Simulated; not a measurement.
# O8Se2Ag4Cu, BLYP: a self-consistent calculation at fixed positions

Program: an electronic-structure code (development build), plane waves with its own PAW datasets. The cell is a crystal's, with a point defect. It was generated, and needn't be a real material.

## Input

Lengths are in Å, energies in eV and positions fractional. Keys for the starting density, mixing and convergence are left out.

```yaml
crystal:
  lattice:
    - [-3.08906, 5.397097, 0.012147]
    - [3.091736, 0.016758, 6.70806]
    - [3.167989, 5.443081, -0.022111]
  atoms:
    - { symbol: O, position: [0.805801, 0.09505, 0.264266] }
    - { symbol: O, position: [0.30754, 0.104262, 0.141737] }
    - { symbol: O, position: [0.135872, 0.398272, 0.30388] }
    - { symbol: O, position: [0.265024, 0.395689, 0.796043] }
    - { symbol: O, position: [0.224931, 0.897812, 0.727464] }
    - { symbol: O, position: [0.699725, 0.885532, 0.863307] }
    - { symbol: O, position: [0.869239, 0.622077, 0.689681] }
    - { symbol: O, position: [0.75167, 0.601124, 0.199538] }
    - { symbol: Se, position: [0.119685, 0.232937, 0.140215] }
    - { symbol: Se, position: [0.880552, 0.745182, 0.868857] }
    - { symbol: Ag, position: [0.45598, 0.250662, 0.439875] }
    - { symbol: Ag, position: [0.804063, 0.251029, 0.798973] }
    - { symbol: Ag, position: [0.56874, 0.76349, 0.530883] }
    - { symbol: Ag, position: [0.197351, 0.738264, 0.196916] }
    - { symbol: Cu, position: [0.931457, 0.009332, 0.036715] }
kpoints:
  mp_grid: { grid: [4, 3, 4], shift: [0.5, 0.5, 0.0] }
magnetization:
  spin_polarized: false
scf:
  occupations: { method: fermi_dirac }
  lower_state_search: "off"
hamiltonian:
  pseudopotentials: { kind: paw }
  xc: blyp
total_charge: -2
basis:
  ecutwfc: 420
```

## Result

- Free energy: -52533.6979 eV per cell, -3502.2465 eV per atom (its zero depends on the PAW datasets)
- Energy extrapolated to zero smearing: -52533.6486 eV per cell
- Valence electrons: 177
- k-points at the start of the run: 24
- Spin: not polarised

Electrons near each atom are the smooth valence density's integral over a sphere (radii in Å: O 0.95, Se 1.40, Ag 1.40, Cu 1.40). The spheres may overlap, only waves up to 11 Å⁻¹ are summed, and the values aren't ionic charges.

| Atom | Electrons |
|---|---|
| O 1 | 6.07 |
| O 2 | 5.79 |
| O 3 | 5.67 |
| O 4 | 5.60 |
| O 5 | 5.65 |
| O 6 | 5.76 |
| O 7 | 5.84 |
| O 8 | 5.67 |
| Se 9 | 17.50 |
| Se 10 | 17.58 |
| Ag 11 | 17.91 |
| Ag 12 | 17.94 |
| Ag 13 | 17.98 |
| Ag 14 | 17.92 |
| Cu 15 | 19.98 |

Long-wave Fourier components of the smooth valence density, as its integral over the cell times exp(-iG·r), in electrons:

| h k l | d, Å | Re | Im |
|---|---|---|---|
| 0 1 0 | 6.725 | 19.1 | -0.13 |
| 1 0 1 | 5.420 | 16.4 | 2.83 |
| 0 0 1 | 5.072 | 18.6 | -7.26 |
| 0 1 1 | 5.035 | 9.66 | -4.76 |
| 1 0 0 | 5.014 | 21.3 | 8.98 |
| 1 -1 0 | 4.984 | 19.4 | 7.33 |
| 1 -1 1 | 4.223 | 14.9 | 1.58 |
| 1 1 1 | 4.216 | 20.6 | 1.39 |
| 0 1 -1 | 3.481 | 27.7 | 2.63 |
| 1 1 0 | 3.460 | -1.46 | 7.00 |
| 0 2 1 | 3.446 | -1.95 | -9.92 |
| 1 -2 0 | 3.431 | 2.36 | 11.3 |
| 0 2 0 | 3.362 | -52.3 | -4.10 |
| 1 -1 -1 | 3.128 | 9.06 | 9.94 |

This state isn't known to be the ground state.
